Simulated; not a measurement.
# IBa3Se7S, PBE: a self-consistent calculation at fixed positions

Program: an electronic-structure code (development build), plane waves with its own PAW datasets. The cell is a crystal's, with a point defect. It was generated, and needn't be a real material.

## Input

Lengths are in Å, energies in eV and positions fractional. Keys for the starting density, mixing and convergence are left out.

```yaml
crystal:
  lattice:
    - [0.005228, 5.883537, 0.026531]
    - [6.318175, -2.914392, 4.825585]
    - [6.27991, 2.925605, -4.768741]
  atoms:
    - { symbol: I, position: [0.003781, 0.007961, 0.9964] }
    - { symbol: Ba, position: [0.392701, 0.631339, 0.841695] }
    - { symbol: Ba, position: [0.391284, 0.153259, 0.379733] }
    - { symbol: Ba, position: [0.079007, 0.58793, 0.399436] }
    - { symbol: Se, position: [0.685658, 0.799836, 0.396485] }
    - { symbol: Se, position: [0.709993, 0.607759, 0.196765] }
    - { symbol: Se, position: [0.036773, 0.272945, 0.192344] }
    - { symbol: Se, position: [0.054425, 0.816661, 0.730081] }
    - { symbol: Se, position: [0.498664, 0.293143, 0.714483] }
    - { symbol: Se, position: [0.076866, 0.288994, 0.710776] }
    - { symbol: Se, position: [0.447899, 0.941584, 0.065122] }
    - { symbol: S, position: [0.756703, 0.385654, 0.901897] }
kpoints:
  mp_grid: { grid: [4, 3, 3], shift: [0.0, 0.5, 0.5] }
magnetization:
  spin_polarized: false
scf:
  occupations: { method: fermi_dirac }
  lower_state_search: "off"
hamiltonian:
  pseudopotentials: { kind: paw }
  xc: pbe
basis:
  ecutwfc: 420
```

## Result

- Free energy: -64555.3339 eV per cell, -5379.6112 eV per atom (its zero depends on the PAW datasets)
- Energy extrapolated to zero smearing: -64555.1999 eV per cell
- Valence electrons: 165
- k-points at the start of the run: 19
- Spin: not polarised

Electrons near each atom are the smooth valence density's integral over a sphere (radii in Å: I 1.40, Ba 1.40, Se 1.40, S 1.32). The spheres may overlap, only waves up to 11 Å⁻¹ are summed, and the values aren't ionic charges.

| Atom | Electrons |
|---|---|
| I 1 | 14.85 |
| Ba 2 | 7.33 |
| Ba 3 | 7.34 |
| Ba 4 | 7.35 |
| Se 5 | 14.93 |
| Se 6 | 14.91 |
| Se 7 | 14.93 |
| Se 8 | 14.92 |
| Se 9 | 14.97 |
| Se 10 | 14.98 |
| Se 11 | 14.87 |
| S 12 | 5.08 |

Long-wave Fourier components of the smooth valence density, as its integral over the cell times exp(-iG·r), in electrons:

| h k l | d, Å | Re | Im |
|---|---|---|---|
| 0 1 0 | 7.679 | 6.82 | -1.65 |
| 0 0 1 | 7.613 | 14.9 | 0.53 |
| 0 1 1 | 6.299 | 31.3 | -4.63 |
| 1 0 1 | 5.334 | 27.5 | 4.63 |
| 1 -1 0 | 5.327 | 22.1 | -1.87 |
| 1 0 0 | 5.039 | 12.4 | 0.20 |
| 1 -1 1 | 4.999 | 13.8 | 1.00 |
| 0 1 -1 | 4.810 | 0.80 | -1.36 |
| 1 1 1 | 3.947 | -11.6 | 11.0 |
| 1 -1 -1 | 3.923 | -19.1 | 4.11 |
| 1 -2 0 | 3.922 | -11.3 | -4.31 |
| 1 0 2 | 3.910 | -18.9 | -4.05 |
| 0 2 1 | 3.861 | 5.52 | -16.9 |
| 0 2 0 | 3.840 | -27.6 | 17.0 |

This state isn't known to be the ground state.
